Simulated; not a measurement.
# Sr2RuO4, PBE: a self-consistent calculation at fixed positions

Program: an electronic-structure code (development build), plane waves with its own PAW datasets. The cell is strained, with displaced atoms. It was generated, and needn't be a real material.

## Input

Lengths are in Å, energies in eV and positions fractional. Keys for the starting density, mixing and convergence are left out.

```yaml
crystal:
  lattice:
    - [-0.003108, 4.002928, -0.060903]
    - [3.950143, -0.003108, 0.01386]
    - [1.950667, 2.100321, -6.470843]
  atoms:
    - { symbol: Sr, position: [0.187707, 0.134169, 0.682592] }
    - { symbol: Sr, position: [0.836992, 0.860281, 0.316594] }
    - { symbol: Ru, position: [0.502373, 0.452772, 0.999163] }
    - { symbol: O, position: [0.472126, 0.966584, 0.012288] }
    - { symbol: O, position: [0.023021, 0.515421, 0.9673] }
    - { symbol: O, position: [0.271473, 0.291795, 0.368461] }
    - { symbol: O, position: [0.64206, 0.624602, 0.702498] }
kpoints:
  mp_grid: { grid: [5, 5, 3], shift: [0.5, 0.5, 0.0] }
magnetization:
  spin_polarized: false
scf:
  occupations: { method: fermi_dirac }
  lower_state_search: "off"
hamiltonian:
  pseudopotentials: { kind: paw }
  xc: pbe
basis:
  ecutwfc: 420
```

## Result

- Free energy: -15240.2336 eV per cell, -2177.1762 eV per atom (its zero depends on the PAW datasets)
- Energy extrapolated to zero smearing: -15240.1614 eV per cell
- Valence electrons: 60
- k-points at the start of the run: 38
- Spin: not polarised

Electrons near each atom are the smooth valence density's integral over a sphere (radii in Å: Sr 1.40, Ru 1.40, O 0.95). The spheres may overlap, only waves up to 11 Å⁻¹ are summed, and the values aren't ionic charges.

| Atom | Electrons |
|---|---|
| Sr 1 | 8.29 |
| Sr 2 | 8.03 |
| Ru 3 | 15.61 |
| O 4 | 5.69 |
| O 5 | 5.65 |
| O 6 | 5.65 |
| O 7 | 5.67 |

Long-wave Fourier components of the smooth valence density, as its integral over the cell times exp(-iG·r), in electrons:

| h k l | d, Å | Re | Im |
|---|---|---|---|
| 0 0 1 | 6.445 | 13.1 | 2.08 |
| 1 0 1 | 3.855 | -10.0 | -0.84 |
| 1 0 0 | 3.789 | -9.73 | -3.08 |
| 0 1 0 | 3.784 | -8.13 | -3.03 |
| 0 1 1 | 3.769 | -10.9 | -3.26 |
| 0 0 2 | 3.223 | 7.85 | 3.23 |
| 1 0 2 | 2.974 | -9.52 | 0.29 |
| 0 1 -1 | 2.918 | -9.54 | 3.90 |
| 0 1 2 | 2.898 | -8.73 | -5.68 |
| 1 0 -1 | 2.884 | -10.4 | 2.45 |
| 1 -1 0 | 2.813 | 16.9 | -3.15 |
| 1 1 1 | 2.809 | 17.0 | 3.55 |
| 1 -1 1 | 2.604 | -4.65 | -1.87 |
| 1 1 2 | 2.591 | -6.57 | 0.69 |

This state isn't known to be the ground state.
